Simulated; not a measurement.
# Ho2Ni4Si4, PBE: a self-consistent calculation at fixed positions

Program: an electronic-structure code (development build), plane waves with its own PAW datasets. The cell is a known structure type with other elements put in, at an estimated volume. It was generated, and needn't be a real material.

## Input

Lengths are in Å, energies in eV and positions fractional. Keys for the starting density, mixing and convergence are left out.

```yaml
crystal:
  lattice:
    - [0.0, 4.01333441, 0.0]
    - [8.02666883, 0.0, 0.0]
    - [2.00666771, 2.00666771, -4.85649055]
  atoms:
    - { symbol: Ho, position: [0.0, 0.0, 0.0], spin: 4.0 }
    - { symbol: Ho, position: [0.0, 0.5, 0.0], spin: 4.0 }
    - { symbol: Ni, position: [0.75, 0.125, 0.5], spin: 2.0 }
    - { symbol: Ni, position: [0.75, 0.625, 0.5], spin: 2.0 }
    - { symbol: Ni, position: [0.25, 0.375, 0.5], spin: 2.0 }
    - { symbol: Ni, position: [0.25, 0.875, 0.5], spin: 2.0 }
    - { symbol: Si, position: [0.3745, 0.18725, 0.251] }
    - { symbol: Si, position: [0.3745, 0.68725, 0.251] }
    - { symbol: Si, position: [0.6255, 0.31275, 0.749] }
    - { symbol: Si, position: [0.6255, 0.81275, 0.749] }
kpoints:
  mp_grid: { grid: [5, 3, 4], shift: [0.5, 0.5, 0.5] }
magnetization:
  spin_polarized: true
scf:
  occupations: { method: fermi_dirac }
hamiltonian:
  pseudopotentials: { kind: paw }
  xc: pbe
basis:
  ecutwfc: 420
```

## Result

- Free energy: -48548.7771 eV per cell, -4854.8777 eV per atom (its zero depends on the PAW datasets)
- Energy extrapolated to zero smearing: -48548.6130 eV per cell
- Valence electrons: 130
- k-points at the start of the run: 30
- Spin: collinear
- Total spin moment of the cell: about 7.4 μB

Electrons near each atom are the smooth valence density's integral over a sphere (radii in Å: Ho 1.40, Ni 1.38, Si 1.40). The spheres may overlap, only waves up to 11 Å⁻¹ are summed, and the values aren't ionic charges. The spin moments are the program's own, from other spheres that don't overlap.

| Atom | Electrons | Spin moment, μB |
|---|---|---|
| Ho 1 | 18.86 | 3.67 |
| Ho 2 | 18.86 | 3.67 |
| Ni 3 | 17.84 | 0.01 |
| Ni 4 | 17.84 | 0.01 |
| Ni 5 | 17.84 | 0.01 |
| Ni 6 | 17.84 | 0.01 |
| Si 7 | 3.64 | 0.00 |
| Si 8 | 3.64 | 0.00 |
| Si 9 | 3.64 | 0.00 |
| Si 10 | 3.64 | 0.00 |

Long-wave Fourier components of the smooth valence density, as its integral over the cell times exp(-iG·r), in electrons:

| h k l | d, Å | Re | Im |
|---|---|---|---|
| 0 0 1 | 4.856 | -29.7 | 0.00 |
| 0 2 1 | 3.709 | 25.7 | 0.00 |
| 1 0 0 | 3.709 | 25.7 | 0.00 |
| 1 0 1 | 3.709 | 25.7 | 0.00 |
| 0 2 0 | 3.709 | 25.7 | 0.00 |
| 1 2 1 | 2.838 | -23.6 | 0.00 |
| 1 -2 0 | 2.838 | -23.6 | 0.00 |
| 0 2 2 | 2.520 | 25.1 | 0.00 |
| 1 0 2 | 2.520 | 25.1 | 0.00 |
| 1 0 -1 | 2.520 | 25.1 | 0.00 |
| 0 2 -1 | 2.520 | 25.1 | 0.00 |
| 1 -2 -1 | 2.450 | 71.5 | 0.00 |
| 1 2 2 | 2.450 | 71.5 | 0.00 |
| 1 2 0 | 2.450 | 71.5 | 0.00 |

This state isn't known to be the ground state. An open f shell has many self-consistent states, and a run often ends in a higher one.
